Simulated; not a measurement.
# Ti2Ni2, a composed functional: a self-consistent calculation at fixed positions

Program: an electronic-structure code (development build), plane waves with its own PAW datasets. The cell is a crystal's, with a point defect. It was generated, and needn't be a real material.

## Input

Lengths are in Å, energies in eV and positions fractional. Keys for the starting density, mixing and convergence are left out.

```yaml
crystal:
  lattice:
    - [3.019204, 0.029998, 0.000364]
    - [-0.524997, 4.71269, -0.025659]
    - [0.000521, -0.022972, 4.233004]
  atoms:
    - { symbol: Ti, position: [0.950948, 0.799412, 0.253131] }
    - { symbol: Ni, position: [0.054016, 0.204166, 0.748196] }
    - { symbol: Ti, position: [0.515851, 0.283243, 0.243229] }
    - { symbol: Ni, position: [0.445537, 0.71418, 0.752565] }
kpoints:
  mp_grid: { grid: [6, 4, 4], shift: [0.0, 0.5, 0.0] }
magnetization:
  spin_polarized: false
scf:
  occupations: { method: fermi_dirac }
  lower_state_search: "off"
hamiltonian:
  pseudopotentials: { kind: paw }
  xc: { exchange: b88, correlation: lyp }
basis:
  ecutwfc: 420
```

## Result

- Free energy: -16708.9111 eV per cell, -4177.2278 eV per atom (its zero depends on the PAW datasets)
- Energy extrapolated to zero smearing: -16708.8212 eV per cell
- Valence electrons: 60
- k-points at the start of the run: 48
- Spin: not polarised

Electrons near each atom are the smooth valence density's integral over a sphere (radii in Å: Ti 1.40, Ni 1.38). The spheres may overlap, only waves up to 11 Å⁻¹ are summed, and the values aren't ionic charges.

| Atom | Electrons |
|---|---|
| Ti 1 | 11.01 |
| Ni 2 | 17.59 |
| Ti 3 | 10.98 |
| Ni 4 | 17.56 |

Long-wave Fourier components of the smooth valence density, as its integral over the cell times exp(-iG·r), in electrons:

| h k l | d, Å | Re | Im |
|---|---|---|---|
| 0 1 0 | 4.718 | 1.93 | 0.00 |
| 0 0 1 | 4.233 | 0.29 | 12.8 |
| 0 1 -1 | 3.168 | 0.21 | -0.17 |
| 0 1 1 | 3.134 | -0.62 | 0.00 |
| 1 0 0 | 3.004 | -0.30 | -6.23 |
| 1 -1 0 | 2.658 | 10.6 | 11.2 |
| 1 0 -1 | 2.451 | -11.2 | -0.30 |
| 1 0 1 | 2.449 | 9.85 | 0.23 |
| 1 1 0 | 2.425 | 7.72 | -10.6 |
| 0 2 0 | 2.359 | -30.7 | -5.87 |
| 1 -1 1 | 2.256 | -30.9 | 1.45 |
| 1 -1 -1 | 2.246 | 30.5 | -1.59 |
| 0 0 2 | 2.116 | -32.3 | -0.13 |
| 1 1 -1 | 2.110 | -30.0 | -3.61 |

This state isn't known to be the ground state.
